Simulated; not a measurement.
# Hf2Cu4O4, PBE: a self-consistent calculation at fixed positions

Program: an electronic-structure code (development build), plane waves with its own PAW datasets. The cell is a known structure type with other elements put in, at an estimated volume. It was generated, and needn't be a real material.

## Input

Lengths are in Å, energies in eV and positions fractional. Keys for the starting density, mixing and convergence are left out.

```yaml
crystal:
  lattice:
    - [0.0, 5.318911, 0.0]
    - [5.318911, 0.0, 0.0]
    - [2.659455, 2.659455, -4.677518]
  atoms:
    - { symbol: Hf, position: [0.875, 0.125, 0.75] }
    - { symbol: Hf, position: [0.125, 0.875, 0.25] }
    - { symbol: Cu, position: [0.5, 0.5, 0.0] }
    - { symbol: Cu, position: [0.5, 0.0, 0.5] }
    - { symbol: Cu, position: [0.0, 0.5, 0.0] }
    - { symbol: Cu, position: [0.5, 0.5, 0.5] }
    - { symbol: O, position: [0.385, 0.135, 0.73] }
    - { symbol: O, position: [0.135, 0.385, 0.23] }
    - { symbol: O, position: [0.615, 0.865, 0.27] }
    - { symbol: O, position: [0.865, 0.615, 0.77] }
kpoints:
  mp_grid: { grid: [4, 4, 4], shift: [0.0, 0.0, 0.5] }
magnetization:
  spin_polarized: false
scf:
  occupations: { method: methfessel_paxton, width: 0.012 }
  lower_state_search: "off"
hamiltonian:
  pseudopotentials: { kind: paw }
  xc: pbe
basis:
  ecutwfc: 420
```

## Result

- Free energy: -60208.5698 eV per cell, -6020.8570 eV per atom (its zero depends on the PAW datasets)
- Energy extrapolated to zero smearing: -60208.5698 eV per cell
- Valence electrons: 152
- k-points at the start of the run: 11
- Spin: not polarised

Electrons near each atom are the smooth valence density's integral over a sphere (radii in Å: Hf 1.40, Cu 1.40, O 0.95). The spheres may overlap, only waves up to 11 Å⁻¹ are summed, and the values aren't ionic charges.

| Atom | Electrons |
|---|---|
| Hf 1 | 23.75 |
| Hf 2 | 23.75 |
| Cu 3 | 19.94 |
| Cu 4 | 19.94 |
| Cu 5 | 19.94 |
| Cu 6 | 19.94 |
| O 7 | 5.81 |
| O 8 | 5.81 |
| O 9 | 5.81 |
| O 10 | 5.81 |

Long-wave Fourier components of the smooth valence density, as its integral over the cell times exp(-iG·r), in electrons:

| h k l | d, Å | Re | Im |
|---|---|---|---|
| 0 1 0 | 4.624 | -4.25 | 0.00 |
| 0 1 1 | 4.624 | -4.25 | 0.00 |
| 1 0 0 | 4.624 | -4.25 | 0.00 |
| 1 0 1 | 4.624 | 4.25 | 0.00 |
| 1 1 0 | 2.931 | 16.9 | 0.00 |
| 1 1 2 | 2.931 | -16.9 | 0.00 |
| 1 -1 1 | 2.931 | -16.9 | 0.00 |
| 1 -1 -1 | 2.931 | 16.9 | 0.00 |
| 0 1 2 | 2.690 | -52.2 | 0.00 |
| 1 0 2 | 2.690 | -52.2 | 0.00 |
| 0 1 -1 | 2.690 | -52.2 | 0.00 |
| 1 0 -1 | 2.690 | 52.2 | 0.00 |
| 0 2 1 | 2.659 | 47.8 | 0.00 |
| 2 0 1 | 2.659 | -47.8 | 0.00 |

This state isn't known to be the ground state.
